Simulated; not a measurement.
# Nd2Cu2O2S2, a composed functional: a self-consistent calculation at fixed positions

Program: an electronic-structure code (development build), plane waves with its own PAW datasets. The cell is a slab in vacuum. It was generated, and needn't be a real material.

## Input

Lengths are in Å, energies in eV and positions fractional. Keys for the starting density, mixing and convergence are left out.

```yaml
crystal:
  lattice:
    - [9.361184, 0.0, 0.0]
    - [0.112561, 3.908651, 0.0]
    - [0.0, 0.0, 12.157896]
  atoms:
    - { symbol: Nd, position: [0.995791, 0.276645, 0.271699] }
    - { symbol: Nd, position: [0.840904, 0.743956, 0.034621] }
    - { symbol: Cu, position: [0.372196, 0.276511, 0.220243] }
    - { symbol: Cu, position: [0.446965, 0.7514, 0.077871] }
    - { symbol: O, position: [0.952076, 0.226957, 0.078488] }
    - { symbol: O, position: [0.85977, 0.754459, 0.228364] }
    - { symbol: S, position: [0.593011, 0.263927, 0.125236] }
    - { symbol: S, position: [0.231898, 0.764727, 0.171084] }
kpoints:
  mp_grid: { grid: [2, 5, 1], shift: [0.0, 0.5, 0.0] }
magnetization:
  spin_polarized: false
scf:
  occupations: { method: fermi_dirac }
  lower_state_search: "off"
hamiltonian:
  pseudopotentials: { kind: paw }
  xc: { exchange: { rpbe: 0.54, rpw86: 0.46 }, correlation: pbe }
basis:
  ecutwfc: 420
```

## Result

- Free energy: -30975.5799 eV per cell, -3871.9475 eV per atom (its zero depends on the PAW datasets)
- Energy extrapolated to zero smearing: -30974.9601 eV per cell
- Valence electrons: 90
- k-points at the start of the run: 6
- Spin: not polarised

Electrons near each atom are the smooth valence density's integral over a sphere (radii in Å: Nd 1.40, Cu 1.40, O 0.95, S 1.32). The spheres may overlap, only waves up to 11 Å⁻¹ are summed, and the values aren't ionic charges.

| Atom | Electrons |
|---|---|
| Nd 1 | 11.50 |
| Nd 2 | 11.57 |
| Cu 3 | 18.39 |
| Cu 4 | 18.40 |
| O 5 | 5.63 |
| O 6 | 5.58 |
| S 7 | 5.27 |
| S 8 | 5.30 |

Long-wave Fourier components of the smooth valence density, as the integral over the cell of the density times exp(-iG·r), in electrons:

| h k l | d, Å | Re | Im |
|---|---|---|---|
| 0 0 1 | 12.158 | 44.0 | -61.0 |
| 1 0 0 | 9.357 | -5.53 | -4.52 |
| 1 0 1 | 7.415 | -20.2 | 7.13 |
| 1 0 -1 | 7.415 | 0.17 | 0.36 |
| 0 0 2 | 6.079 | -12.4 | -38.5 |
| 1 0 2 | 5.098 | -7.87 | 31.1 |
| 1 0 -2 | 5.098 | 0.54 | -0.83 |
| 2 0 0 | 4.679 | 19.1 | 39.9 |
| 2 0 1 | 4.367 | 35.9 | 7.98 |
| 2 0 -1 | 4.367 | -17.1 | 32.9 |
| 0 0 3 | 4.053 | -4.37 | -2.37 |
| 0 1 0 | 3.909 | -3.36 | 0.38 |
| 0 1 1 | 3.721 | -10.6 | 18.7 |
| 0 1 -1 | 3.721 | 10.8 | 11.9 |

This state isn't known to be the ground state. Spin polarisation was switched off, and a magnetic state may lie much lower.
